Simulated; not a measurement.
# O3CeCr, r2SCAN with spin-orbit coupling: a self-consistent calculation at fixed positions

Program: an electronic-structure code (development build), plane waves with its own PAW datasets. The cell is a known structure type with other elements put in, at an estimated volume. It was generated, and needn't be a real material.

## Input

Lengths are in Å, energies in eV and positions fractional. Keys for the starting density, mixing and convergence are left out.

```yaml
crystal:
  lattice:
    - [3.865952, 0.0, 0.0]
    - [0.0, 3.865952, 0.0]
    - [0.0, 0.0, 3.865952]
  atoms:
    - { symbol: O, position: [0.5, 0.5, 0.0] }
    - { symbol: O, position: [0.0, 0.5, 0.5] }
    - { symbol: O, position: [0.5, 0.0, 0.5] }
    - { symbol: Ce, position: [0.0, 0.0, 0.0] }
    - { symbol: Cr, position: [0.5, 0.5, 0.5] }
kpoints:
  mp_grid: { grid: [5, 5, 5], shift: [0.5, 0.5, 0.5] }
magnetization:
  noncollinear: true
  spin_orbit: true
scf:
  occupations: { method: fermi_dirac }
hamiltonian:
  pseudopotentials: { kind: paw_fr }
  xc: r2scan
basis:
  ecutwfc: 500
```

## Result

- Free energy: -11667.9327 eV per cell, -2333.5865 eV per atom (its zero depends on the PAW datasets)
- Energy extrapolated to zero smearing: -11667.7801 eV per cell
- Valence electrons: 44
- k-points at the start of the run: 10
- Spin: spinor wavefunctions, with every site's spin moment under 0.01 μB

Electrons near each atom are the smooth valence density's integral over a sphere (radii in Å: O 0.95, Ce 1.40, Cr 1.40). The spheres may overlap, only waves up to 11 Å⁻¹ are summed, and the values aren't ionic charges.

| Atom | Electrons |
|---|---|
| O 1 | 5.76 |
| O 2 | 5.76 |
| O 3 | 5.76 |
| Ce 4 | 9.16 |
| Cr 5 | 14.64 |

Long-wave Fourier components of the smooth valence density, as the integral over the cell of the density times exp(-iG·r), in electrons:

| h k l | d, Å | Re | Im |
|---|---|---|---|
| 0 0 1 | 3.866 | -9.37 | 0.00 |
| 0 1 0 | 3.866 | -9.37 | 0.00 |
| 1 0 0 | 3.866 | -9.37 | 0.00 |
| 0 1 1 | 2.734 | 8.35 | 0.00 |
| 0 1 -1 | 2.734 | 8.35 | 0.00 |
| 1 0 1 | 2.734 | 8.35 | 0.00 |
| 1 0 -1 | 2.734 | 8.35 | 0.00 |
| 1 1 0 | 2.734 | 8.35 | 0.00 |
| 1 -1 0 | 2.734 | 8.35 | 0.00 |
| 1 1 1 | 2.232 | 5.48 | 0.00 |
| 1 1 -1 | 2.232 | 5.48 | 0.00 |
| 1 -1 1 | 2.232 | 5.48 | 0.00 |
| 1 -1 -1 | 2.232 | 5.48 | 0.00 |
| 0 0 2 | 1.933 | 16.3 | 0.00 |

A later search on this cell and these settings reached a state 396 meV per atom lower, so the state above isn't the ground state. An open f shell has many self-consistent states, and a run often ends in a higher one.
